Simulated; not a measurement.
# Hf6Al2Fe, a composed functional: a self-consistent calculation at fixed positions

Program: an electronic-structure code (development build), plane waves with its own PAW datasets. The cell is a known structure type with other elements put in, then strained and with its atoms displaced. It was generated, and needn't be a real material.

## Input

Lengths are in Å, energies in eV and positions fractional. Keys for the starting density, mixing and convergence are left out.

```yaml
crystal:
  lattice:
    - [7.942453, 0.103764, -0.1045]
    - [-3.881364, 6.87234, 0.086697]
    - [-0.044334, 0.016875, 3.431308]
  atoms:
    - { symbol: Hf, position: [0.227026, 0.985846, 0.579295] }
    - { symbol: Hf, position: [0.753118, 0.755428, 0.528408] }
    - { symbol: Hf, position: [0.009169, 0.263865, 0.45729] }
    - { symbol: Al, position: [0.325312, 0.643316, 0.489637] }
    - { symbol: Al, position: [0.655831, 0.361964, 0.531225] }
    - { symbol: Fe, position: [0.045876, 0.040357, 0.045384] }
    - { symbol: Hf, position: [0.591437, 0.007567, 0.963134] }
    - { symbol: Hf, position: [0.409097, 0.424081, 0.02556] }
    - { symbol: Hf, position: [0.016594, 0.610959, 0.982168] }
kpoints:
  mp_grid: { grid: [2, 2, 3], shift: [0, 0, 0] }
magnetization:
  spin_polarized: false
scf:
  occupations: { method: fermi_dirac }
hamiltonian:
  pseudopotentials: { kind: paw }
  xc:
    exchange: pbe
    correlation: pbe
    exx: { coeff: 0.339, omega: 0.165 }
basis:
  ecutwfc: 420
```

## Result

The hybrid ran on the mesh above. Its free energy and density were then corrected to a 3×3×5 mesh, by adding the change that a PBE run showed between the two meshes.

- Free energy: -99884.2084 eV per cell, -11098.2454 eV per atom (its zero depends on the PAW datasets)
- Valence electrons: 178
- k-points at the start of the run: 8
- Spin: not polarised

Electrons near each atom are the smooth valence density's integral over a sphere (radii in Å: Hf 1.40, Al 1.40, Fe 1.40). The spheres may overlap, only waves up to 11 Å⁻¹ are summed, and the values aren't ionic charges.

| Atom | Electrons |
|---|---|
| Hf 1 | 24.07 |
| Hf 2 | 23.77 |
| Hf 3 | 23.91 |
| Al 4 | 2.32 |
| Al 5 | 2.18 |
| Fe 6 | 16.20 |
| Hf 7 | 23.67 |
| Hf 8 | 23.88 |
| Hf 9 | 23.83 |

Long-wave Fourier components of the smooth valence density, as its integral over the cell times exp(-iG·r), in electrons:

| h k l | d, Å | Re | Im |
|---|---|---|---|
| 1 0 0 | 6.966 | 23.4 | -7.99 |
| 0 1 0 | 6.922 | 18.4 | 1.73 |
| 1 -1 0 | 6.810 | 21.2 | 0.65 |
| 1 1 0 | 4.036 | -25.2 | -1.54 |
| 2 -1 0 | 3.969 | -28.9 | -7.53 |
| 1 -2 0 | 3.945 | -35.7 | -3.37 |
| 2 0 0 | 3.483 | 25.4 | -17.8 |
| 0 2 0 | 3.461 | 24.7 | -3.10 |
| 0 0 1 | 3.430 | 12.4 | 7.34 |
| 2 -2 0 | 3.405 | 27.0 | 0.90 |
| 1 0 -1 | 3.099 | -20.1 | -0.48 |
| 1 -1 -1 | 3.098 | -30.5 | 5.92 |
| 0 1 1 | 3.086 | -26.3 | 8.43 |
| 0 1 -1 | 3.061 | -3.05 | -12.8 |

This state isn't known to be the ground state.
